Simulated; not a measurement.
# Hg4Cd4Se4S4, PBE: a self-consistent calculation at fixed positions

Program: an electronic-structure code (development build), plane waves with its own PAW datasets. The cell is a known structure type with other elements put in, then strained and with its atoms displaced. It was generated, and needn't be a real material.

## Input

Lengths are in Å, energies in eV and positions fractional. Keys for the starting density, mixing and convergence are left out.

```yaml
crystal:
  lattice:
    - [8.87334, 0.029846, -0.062142]
    - [4.40623, -9.136939, 0.00282]
    - [0.031818, 0.017014, -4.591565]
  atoms:
    - { symbol: Hg, position: [0.727581, 0.010177, 0.46378] }
    - { symbol: Hg, position: [0.255898, 0.017712, 0.537313] }
    - { symbol: Hg, position: [0.844586, 0.289315, 0.533905] }
    - { symbol: Hg, position: [0.150267, 0.694439, 0.522382] }
    - { symbol: Cd, position: [0.587232, 0.285409, 0.979504] }
    - { symbol: Cd, position: [0.4179, 0.72545, 0.981448] }
    - { symbol: Cd, position: [0.861203, 0.720794, 0.020886] }
    - { symbol: Cd, position: [0.123038, 0.275675, 0.97215] }
    - { symbol: Se, position: [0.736129, 0.524226, 0.037241] }
    - { symbol: Se, position: [0.254442, 0.505659, 0.042594] }
    - { symbol: Se, position: [0.511362, 0.007889, 0.019346] }
    - { symbol: Se, position: [0.011984, 0.995949, 0.019625] }
    - { symbol: S, position: [0.604472, 0.242805, 0.52582] }
    - { symbol: S, position: [0.375635, 0.763028, 0.522427] }
    - { symbol: S, position: [0.881416, 0.742448, 0.460592] }
    - { symbol: S, position: [0.14323, 0.242284, 0.537954] }
kpoints:
  mp_grid: { grid: [3, 2, 4], shift: [0.0, 0.0, 0.5] }
magnetization:
  spin_polarized: false
scf:
  occupations: { method: fermi_dirac }
  lower_state_search: "off"
hamiltonian:
  pseudopotentials: { kind: paw }
  xc: pbe
basis:
  ecutwfc: 420
```

## Result

- Free energy: -113750.5131 eV per cell, -7109.4071 eV per atom (its zero depends on the PAW datasets)
- Energy extrapolated to zero smearing: -113750.5012 eV per cell
- Valence electrons: 248
- k-points at the start of the run: 12
- Spin: not polarised

Electrons near each atom are the smooth valence density's integral over a sphere (radii in Å: Hg 1.40, Cd 1.40, Se 1.40, S 1.32). The spheres may overlap, only waves up to 11 Å⁻¹ are summed, and the values aren't ionic charges.

| Atom | Electrons |
|---|---|
| Hg 1 | 18.81 |
| Hg 2 | 18.98 |
| Hg 3 | 18.60 |
| Hg 4 | 18.77 |
| Cd 5 | 18.92 |
| Cd 6 | 18.91 |
| Cd 7 | 19.02 |
| Cd 8 | 19.01 |
| Se 9 | 14.96 |
| Se 10 | 14.94 |
| Se 11 | 14.92 |
| Se 12 | 14.86 |
| S 13 | 5.95 |
| S 14 | 5.74 |
| S 15 | 5.91 |
| S 16 | 6.22 |

Long-wave Fourier components of the smooth valence density, as its integral over the cell times exp(-iG·r), in electrons:

| h k l | d, Å | Re | Im |
|---|---|---|---|
| 0 1 0 | 9.152 | 13.8 | -1.15 |
| 1 0 0 | 8.005 | 8.64 | 0.79 |
| 1 1 0 | 7.963 | 10.7 | 0.15 |
| 1 -1 0 | 5.043 | -21.2 | -0.65 |
| 1 2 0 | 5.012 | -24.5 | -3.96 |
| 0 0 1 | 4.591 | 38.7 | 1.81 |
| 0 2 0 | 4.576 | -19.9 | -13.0 |
| 2 1 0 | 4.436 | -24.9 | -4.40 |
| 0 1 -1 | 4.116 | -40.4 | 3.99 |
| 0 1 1 | 4.092 | -22.9 | 6.24 |
| 1 0 1 | 4.010 | -10.8 | 2.28 |
| 2 0 0 | 4.002 | -26.5 | -9.12 |
| 1 1 1 | 3.994 | -7.62 | 2.20 |
| 2 2 0 | 3.982 | -29.4 | 1.75 |

This state isn't known to be the ground state.
